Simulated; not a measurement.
# Hg3Sr3O6, a composed functional: a self-consistent calculation at fixed positions

Program: an electronic-structure code (development build), plane waves with its own PAW datasets. The cell is strained, with displaced atoms. It was generated, and needn't be a real material.

## Input

Lengths are in Å, energies in eV and positions fractional. Keys for the starting density, mixing and convergence are left out.

```yaml
crystal:
  lattice:
    - [3.806444, 0.036936, -0.089169]
    - [-1.871235, 3.365329, 0.007206]
    - [-0.441773, -0.213832, 19.197663]
  atoms:
    - { symbol: Hg, position: [0.371188, 0.980661, 0.66209] }
    - { symbol: Hg, position: [0.964565, 0.360244, 0.330931] }
    - { symbol: Hg, position: [0.673139, 0.694395, 0.993641] }
    - { symbol: Sr, position: [0.334033, 0.020893, 0.157359] }
    - { symbol: Sr, position: [0.057921, 0.428241, 0.83125] }
    - { symbol: Sr, position: [0.631815, 0.601101, 0.494312] }
    - { symbol: O, position: [0.638292, 0.641588, 0.099756] }
    - { symbol: O, position: [0.370285, 0.985412, 0.772771] }
    - { symbol: O, position: [0.944298, 0.281695, 0.436264] }
    - { symbol: O, position: [0.619596, 0.640091, 0.902917] }
    - { symbol: O, position: [0.066785, 0.375328, 0.229331] }
    - { symbol: O, position: [0.3879, 0.028814, 0.568281] }
kpoints:
  mp_grid: { grid: [5, 5, 1], shift: [0.5, 0.0, 0.5] }
magnetization:
  spin_polarized: false
scf:
  occupations: { method: fermi_dirac, width: 0.0738 }
  lower_state_search: "off"
hamiltonian:
  pseudopotentials: { kind: paw }
  xc: { exchange: r2scan, correlation: pbesol }
basis:
  ecutwfc: 500
```

## Result

- Free energy: -55635.7664 eV per cell, -4636.3139 eV per atom (its zero depends on the PAW datasets)
- Energy extrapolated to zero smearing: -55635.7664 eV per cell
- Valence electrons: 126
- k-points at the start of the run: 13
- Spin: not polarised

Electrons near each atom are the smooth valence density's integral over a sphere (radii in Å: Hg 1.40, Sr 1.40, O 0.95). The spheres may overlap, only waves up to 11 Å⁻¹ are summed, and the values aren't ionic charges.

| Atom | Electrons |
|---|---|
| Hg 1 | 18.95 |
| Hg 2 | 18.70 |
| Hg 3 | 19.19 |
| Sr 4 | 8.08 |
| Sr 5 | 8.18 |
| Sr 6 | 8.09 |
| O 7 | 5.68 |
| O 8 | 5.66 |
| O 9 | 5.68 |
| O 10 | 5.89 |
| O 11 | 5.63 |
| O 12 | 5.79 |

Long-wave Fourier components of the smooth valence density, as the integral over the cell of the density times exp(-iG·r), in electrons:

| h k l | d, Å | Re | Im |
|---|---|---|---|
| 0 0 1 | 19.179 | 0.59 | 0.42 |
| 0 0 2 | 9.589 | 1.55 | 0.58 |
| 0 0 3 | 6.393 | 17.2 | 2.12 |
| 0 0 4 | 4.795 | -2.12 | 0.99 |
| 0 0 5 | 3.836 | 0.65 | 1.02 |
| 0 1 0 | 3.383 | -4.58 | 3.00 |
| 0 1 -1 | 3.344 | 3.76 | 2.17 |
| 1 0 0 | 3.341 | -8.44 | 2.70 |
| 1 0 -1 | 3.321 | -21.6 | 38.8 |
| 0 1 1 | 3.319 | -25.5 | 44.1 |
| 1 -1 0 | 3.289 | -9.47 | 1.87 |
| 1 0 1 | 3.264 | 2.63 | -9.48 |
| 1 -1 -1 | 3.258 | 10.6 | 5.61 |
| 1 -1 1 | 3.226 | 44.9 | -0.09 |

This state isn't known to be the ground state.
